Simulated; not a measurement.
# OInNi4, PBE: a self-consistent calculation at fixed positions

Program: an electronic-structure code (development build), plane waves with its own PAW datasets. The cell is a known structure type with other elements put in, then strained and with its atoms displaced. It was generated, and needn't be a real material.

## Input

Lengths are in Å, energies in eV and positions fractional. Keys for the starting density, mixing and convergence are left out.

```yaml
crystal:
  lattice:
    - [0.002233, 3.256218, 3.264262]
    - [3.236254, 0.0096, 3.256895]
    - [3.228462, 3.241058, 0.017393]
  atoms:
    - { symbol: O, position: [0.779605, 0.709993, 0.721178] }
    - { symbol: In, position: [0.951975, 0.930725, 0.033259] }
    - { symbol: Ni, position: [0.320459, 0.346782, 0.398892] }
    - { symbol: Ni, position: [0.888361, 0.37102, 0.358811] }
    - { symbol: Ni, position: [0.443443, 0.293015, 0.824105] }
    - { symbol: Ni, position: [0.374247, 0.8383, 0.352355] }
kpoints:
  mp_grid: { grid: [5, 5, 5], shift: [0.5, 0.5, 0.5] }
magnetization:
  spin_polarized: false
scf:
  occupations: { method: fermi_dirac }
  lower_state_search: "off"
hamiltonian:
  pseudopotentials: { kind: paw }
  xc: pbe
basis:
  ecutwfc: 420
```

## Result

- Free energy: -29517.9464 eV per cell, -4919.6577 eV per atom (its zero depends on the PAW datasets)
- Energy extrapolated to zero smearing: -29517.8179 eV per cell
- Valence electrons: 91
- k-points at the start of the run: 63
- Spin: not polarised

Electrons near each atom are the smooth valence density's integral over a sphere (radii in Å: O 0.95, In 1.40, Ni 1.38). The spheres may overlap, only waves up to 11 Å⁻¹ are summed, and the values aren't ionic charges.

| Atom | Electrons |
|---|---|
| O 1 | 5.39 |
| In 2 | 11.75 |
| Ni 3 | 18.26 |
| Ni 4 | 18.43 |
| Ni 5 | 18.18 |
| Ni 6 | 18.09 |

Long-wave Fourier components of the smooth valence density, as its integral over the cell times exp(-iG·r), in electrons:

| h k l | d, Å | Re | Im |
|---|---|---|---|
| 1 1 1 | 3.755 | -15.9 | 15.3 |
| 1 0 0 | 3.752 | -10.1 | -12.1 |
| 0 1 0 | 3.740 | -8.06 | -16.1 |
| 0 0 1 | 3.728 | -15.8 | -16.0 |
| 1 1 0 | 3.252 | -4.46 | 3.57 |
| 1 0 1 | 3.244 | -2.72 | 0.44 |
| 0 1 1 | 3.231 | 17.0 | 5.35 |
| 2 1 1 | 2.305 | 9.36 | 1.35 |
| 1 2 1 | 2.296 | 5.54 | 3.73 |
| 1 -1 0 | 2.291 | 4.22 | -5.86 |
| 1 0 -1 | 2.288 | 10.1 | 15.5 |
| 0 1 -1 | 2.288 | 7.59 | 3.25 |
| 1 1 2 | 2.287 | 10.2 | 0.43 |
| 2 2 1 | 1.965 | 5.56 | 24.8 |

This state isn't known to be the ground state.
